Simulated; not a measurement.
# Ba2Pd2Na3H6RhRb2F6, a composed functional: a self-consistent calculation at fixed positions

Program: an electronic-structure code (development build), plane waves with its own PAW datasets. The cell is a stack of two films. It was generated, and needn't be a real material.

## Input

Lengths are in Å, energies in eV and positions fractional. Keys for the starting density, mixing and convergence are left out.

```yaml
crystal:
  lattice:
    - [5.888092, 0.005551, -1.6e-05]
    - [2.939238, -5.091563, -0.001224]
    - [-2.9e-05, 0.002661, 11.167026]
  atoms:
    - { symbol: Ba, position: [0.981024, 0.507695, 0.068669] }
    - { symbol: Ba, position: [0.641845, 0.176153, 0.330214] }
    - { symbol: Pd, position: [0.658214, 0.187392, 0.06903] }
    - { symbol: Pd, position: [0.973534, 0.515052, 0.336881] }
    - { symbol: Na, position: [0.320519, 0.839719, 0.471864] }
    - { symbol: Na, position: [0.324816, 0.834765, 0.200092] }
    - { symbol: H, position: [0.456376, 0.007163, 0.066445] }
    - { symbol: H, position: [0.636145, 0.672818, 0.329336] }
    - { symbol: H, position: [0.454154, 0.538151, 0.063122] }
    - { symbol: H, position: [0.169944, 0.672239, 0.330493] }
    - { symbol: H, position: [0.019542, 0.995653, 0.057886] }
    - { symbol: H, position: [0.166455, 0.163282, 0.329776] }
    - { symbol: Na, position: [0.497909, 0.044467, 0.942814] }
    - { symbol: Rh, position: [0.837065, 0.395183, 0.724358] }
    - { symbol: Rb, position: [0.167519, 0.728413, 0.835704] }
    - { symbol: Rb, position: [0.470359, 0.072867, 0.612001] }
    - { symbol: F, position: [0.978048, 0.556015, 0.628485] }
    - { symbol: F, position: [0.142652, 0.253321, 0.822138] }
    - { symbol: F, position: [0.68488, 0.234325, 0.827543] }
    - { symbol: F, position: [0.507204, 0.558707, 0.623377] }
    - { symbol: F, position: [0.663817, 0.703387, 0.825893] }
    - { symbol: F, position: [0.994999, 0.076938, 0.632087] }
kpoints:
  mp_grid: { grid: [4, 4, 2], shift: [0.0, 0.0, 0.5] }
magnetization:
  spin_polarized: false
scf:
  occupations: { method: fermi_dirac, width: 0.017 }
  lower_state_search: "off"
hamiltonian:
  pseudopotentials: { kind: paw }
  xc: { exchange: r2scan, correlation: pbesol }
basis:
  ecutwfc: 500
```

## Result

- Free energy: -48375.3551 eV per cell, -2198.8798 eV per atom (its zero depends on the PAW datasets)
- Energy extrapolated to zero smearing: -48375.3551 eV per cell
- Valence electrons: 166
- k-points at the start of the run: 16
- Spin: not polarised

Electrons near each atom are the smooth valence density's integral over a sphere (radii in Å: Ba 1.40, Pd 1.40, Na 1.40, H 0.66, Rh 1.40, Rb 1.40, F 0.96). The spheres may overlap, only waves up to 11 Å⁻¹ are summed, and the values aren't ionic charges.

| Atom | Electrons |
|---|---|
| Ba 1 | 7.38 |
| Ba 2 | 7.39 |
| Pd 3 | 17.54 |
| Pd 4 | 17.45 |
| Na 5 | 8.39 |
| Na 6 | 8.41 |
| H 7 | 0.72 |
| H 8 | 0.69 |
| H 9 | 0.66 |
| H 10 | 0.66 |
| H 11 | 0.64 |
| H 12 | 0.67 |
| Na 13 | 9.31 |
| Rh 14 | 17.02 |
| Rb 15 | 7.49 |
| Rb 16 | 7.49 |
| F 17 | 6.79 |
| F 18 | 6.80 |
| F 19 | 6.77 |
| F 20 | 6.75 |
| F 21 | 6.79 |
| F 22 | 6.78 |

Long-wave Fourier components of the smooth valence density, as its integral over the cell times exp(-iG·r), in electrons:

| h k l | d, Å | Re | Im |
|---|---|---|---|
| 0 0 1 | 11.167 | 4.63 | 17.5 |
| 0 0 2 | 5.583 | -17.1 | -2.90 |
| 1 0 0 | 5.102 | 2.62 | 18.5 |
| 0 1 0 | 5.094 | -10.8 | -16.1 |
| 1 1 0 | 5.094 | -6.74 | -13.2 |
| 1 0 1 | 4.641 | -23.5 | 13.2 |
| 1 0 -1 | 4.640 | -4.32 | 9.49 |
| 0 1 -1 | 4.636 | 3.13 | -9.89 |
| 1 1 -1 | 4.635 | -15.0 | 13.9 |
| 1 1 1 | 4.634 | 18.5 | 23.0 |
| 0 1 1 | 4.634 | 21.9 | -19.3 |
| 1 0 2 | 3.767 | -15.4 | -1.14 |
| 1 0 -2 | 3.766 | -26.2 | -13.7 |
| 0 1 -2 | 3.764 | 30.2 | 5.84 |

This state isn't known to be the ground state.
